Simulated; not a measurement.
# Fe2O6Y2, PBEsol: a self-consistent calculation at fixed positions

Program: an electronic-structure code (development build), plane waves with its own PAW datasets. The cell is a known structure type with other elements put in, at an estimated volume. It was generated, and needn't be a real material.

## Input

Lengths are in Å, energies in eV and positions fractional. Keys for the starting density, mixing and convergence are left out.

```yaml
crystal:
  lattice:
    - [0.0, 3.95393214, 3.95393214]
    - [3.95393214, 0.0, 3.95393214]
    - [3.95393214, 3.95393214, 0.0]
  atoms:
    - { symbol: Fe, position: [0.0, 0.0, 0.0], spin: 5.0 }
    - { symbol: Fe, position: [0.5, 0.5, 0.5], spin: 5.0 }
    - { symbol: O, position: [0.75, 0.25, 0.25] }
    - { symbol: O, position: [0.25, 0.75, 0.75] }
    - { symbol: O, position: [0.25, 0.75, 0.25] }
    - { symbol: O, position: [0.75, 0.25, 0.75] }
    - { symbol: O, position: [0.25, 0.25, 0.75] }
    - { symbol: O, position: [0.75, 0.75, 0.25] }
    - { symbol: "Y", position: [0.25, 0.25, 0.25] }
    - { symbol: "Y", position: [0.75, 0.75, 0.75] }
kpoints:
  mp_grid: { grid: [4, 4, 4], shift: [0.0, 0.0, 0.0] }
magnetization:
  spin_polarized: true
scf:
  occupations: { method: gaussian, width: 0.0237 }
hamiltonian:
  pseudopotentials: { kind: paw }
  xc: pbesol
basis:
  ecutwfc: 420
```

## Result

- Free energy: -19858.7284 eV per cell, -1985.8728 eV per atom (its zero depends on the PAW datasets)
- Energy extrapolated to zero smearing: -19858.7274 eV per cell
- Valence electrons: 90
- k-points at the start of the run: 8
- Spin: collinear
- Total spin moment of the cell: about 7.5 μB

Electrons near each atom are the smooth valence density's integral over a sphere (radii in Å: Fe 1.40, O 0.95, Y 1.40). The spheres may overlap, only waves up to 11 Å⁻¹ are summed, and the values aren't ionic charges. The spin moments are the program's own, from other spheres that don't overlap.

| Atom | Electrons | Spin moment, μB |
|---|---|---|
| Fe 1 | 16.29 | 3.05 |
| Fe 2 | 16.29 | 3.05 |
| O 3 | 5.62 | 0.12 |
| O 4 | 5.62 | 0.12 |
| O 5 | 5.62 | 0.12 |
| O 6 | 5.62 | 0.12 |
| O 7 | 5.62 | 0.12 |
| O 8 | 5.62 | 0.12 |
| Y 9 | 8.50 | 0.00 |
| Y 10 | 8.50 | 0.00 |

Long-wave Fourier components of the smooth valence density, as the integral over the cell of the density times exp(-iG·r), in electrons:

| h k l | d, Å | Re | Im |
|---|---|---|---|
| 0 1 1 | 3.954 | 22.5 | 0.00 |
| 1 0 1 | 3.954 | 22.5 | 0.00 |
| 1 1 0 | 3.954 | 22.5 | 0.00 |
| 0 1 -1 | 2.796 | 22.5 | 0.00 |
| 1 0 -1 | 2.796 | 22.5 | 0.00 |
| 1 1 2 | 2.796 | 22.5 | 0.00 |
| 1 2 1 | 2.796 | 22.5 | 0.00 |
| 1 -1 0 | 2.796 | 22.5 | 0.00 |
| 2 1 1 | 2.796 | 22.5 | 0.00 |
| 0 0 2 | 2.283 | -9.63 | 0.00 |
| 0 2 0 | 2.283 | -9.63 | 0.00 |
| 2 0 0 | 2.283 | -9.63 | 0.00 |
| 2 2 2 | 2.283 | -9.63 | 0.00 |
| 0 2 2 | 1.977 | 39.6 | 0.00 |

This state isn't known to be the ground state.
